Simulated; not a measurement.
# B, r2SCAN: a self-consistent calculation at fixed positions

Program: an electronic-structure code (development build), plane waves with its own PAW datasets. The system is an isolated atom, molecule or cluster in a periodic box.

## Input

Lengths are in Å, energies in eV and positions fractional. Keys for the starting density, mixing and convergence are left out.

```yaml
crystal:
  lattice:
    - [8.528879, 0.0, 0.0]
    - [0.0, 11.556575, 0.0]
    - [0.0, 0.0, 11.255749]
  atoms:
    - { symbol: B, position: [0.818204, 0.26077, 0.651915] }
kpoints:
  mp_grid: { grid: [1, 1, 1], shift: [0.0, 0.0, 0.0] }
magnetization:
  spin_polarized: false
scf:
  occupations: { method: fermi_dirac }
  lower_state_search: "off"
hamiltonian:
  pseudopotentials: { kind: paw }
  xc: r2scan
basis:
  ecutwfc: 500
```

## Result

- Free energy: -149.7967 eV per cell, -149.7967 eV per atom (its zero depends on the PAW datasets)
- Energy extrapolated to zero smearing: -149.6616 eV per cell
- Valence electrons: 3
- k-points at the start of the run: 1
- Spin: not polarised

Electrons near each atom are the smooth valence density's integral over a sphere (radii in Å: B 1.15). The spheres may overlap, only waves up to 11 Å⁻¹ are summed, and the values aren't ionic charges.

| Atom | Electrons |
|---|---|
| B 1 | 1.86 |

Long-wave Fourier components of the smooth valence density, as its integral over the cell times exp(-iG·r), in electrons:

| h k l | d, Å | Re | Im |
|---|---|---|---|
| 0 1 0 | 11.557 | -0.19 | -2.78 |
| 0 0 1 | 11.256 | -1.60 | 2.27 |
| 1 0 0 | 8.529 | 1.09 | 2.39 |
| 0 1 1 | 8.063 | 2.21 | 1.35 |
| 0 1 -1 | 8.063 | -2.00 | 1.63 |
| 1 1 0 | 6.862 | 2.16 | -1.17 |
| 1 -1 0 | 6.862 | -2.30 | 0.87 |
| 1 0 1 | 6.798 | -2.40 | -0.46 |
| 1 0 -1 | 6.798 | 1.23 | -2.11 |
| 1 1 1 | 5.859 | -0.27 | 2.26 |
| 1 1 -1 | 5.859 | -2.05 | -1.01 |
| 1 -1 1 | 5.859 | 0.58 | -2.21 |
| 1 -1 -1 | 5.859 | 1.89 | 1.28 |
| 0 2 0 | 5.778 | -2.24 | 0.30 |

This state isn't known to be the ground state.
